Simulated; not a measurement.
# Ge2YbRh2, a composed functional: a self-consistent calculation at fixed positions

Program: an electronic-structure code (development build), plane waves with its own PAW datasets. The cell is strained, with displaced atoms. It was generated, and needn't be a real material.

## Input

Lengths are in Å, energies in eV and positions fractional. Keys for the starting density, mixing and convergence are left out.

```yaml
crystal:
  lattice:
    - [-0.005235, 3.998591, 0.037379]
    - [4.110202, -0.005235, -0.089972]
    - [2.163952, 1.950368, -5.143023]
  atoms:
    - { symbol: Ge, position: [0.382529, 0.367686, 0.251646] }
    - { symbol: Ge, position: [0.630467, 0.625889, 0.751403] }
    - { symbol: Yb, position: [0.010608, 0.997466, 0.001486] }
    - { symbol: Rh, position: [0.756733, 0.249674, 0.494931] }
    - { symbol: Rh, position: [0.254626, 0.748484, 0.49798] }
kpoints:
  mp_grid: { grid: [5, 5, 4], shift: [0.5, 0.5, 0.0] }
magnetization:
  spin_polarized: false
scf:
  occupations: { method: fermi_dirac, width: 0.0846 }
  lower_state_search: "off"
hamiltonian:
  pseudopotentials: { kind: paw }
  xc: { exchange: { pbe: 0.16, b88: 0.84 }, correlation: lda }
basis:
  ecutwfc: 420
```

## Result

- Free energy: -35521.6968 eV per cell, -7104.3394 eV per atom (its zero depends on the PAW datasets)
- Energy extrapolated to zero smearing: -35521.6596 eV per cell
- Valence electrons: 86
- k-points at the start of the run: 51
- Spin: not polarised

Electrons near each atom are the smooth valence density's integral over a sphere (radii in Å: Ge 1.40, Yb 1.40, Rh 1.40). The spheres may overlap, only waves up to 11 Å⁻¹ are summed, and the values aren't ionic charges.

| Atom | Electrons |
|---|---|
| Ge 1 | 13.62 |
| Ge 2 | 13.55 |
| Yb 3 | 22.13 |
| Rh 4 | 16.63 |
| Rh 5 | 16.62 |

Long-wave Fourier components of the smooth valence density, as its integral over the cell times exp(-iG·r), in electrons:

| h k l | d, Å | Re | Im |
|---|---|---|---|
| 0 0 1 | 5.112 | -8.25 | -0.84 |
| 0 1 1 | 3.870 | 2.61 | -0.05 |
| 0 1 0 | 3.755 | 3.41 | -0.01 |
| 1 0 0 | 3.747 | 3.14 | -0.61 |
| 1 0 1 | 3.701 | 3.24 | -0.64 |
| 1 -1 0 | 2.868 | 14.1 | -1.62 |
| 1 1 1 | 2.862 | 14.2 | -1.38 |
| 0 1 2 | 2.681 | 28.2 | -0.01 |
| 1 0 -1 | 2.618 | 27.3 | -1.24 |
| 1 0 2 | 2.571 | 27.1 | -2.03 |
| 0 1 -1 | 2.568 | 27.9 | 0.75 |
| 0 0 2 | 2.556 | 15.5 | 0.89 |
| 1 -1 -1 | 2.549 | 33.7 | -2.29 |
| 1 1 2 | 2.516 | 33.1 | -0.76 |

This state isn't known to be the ground state.
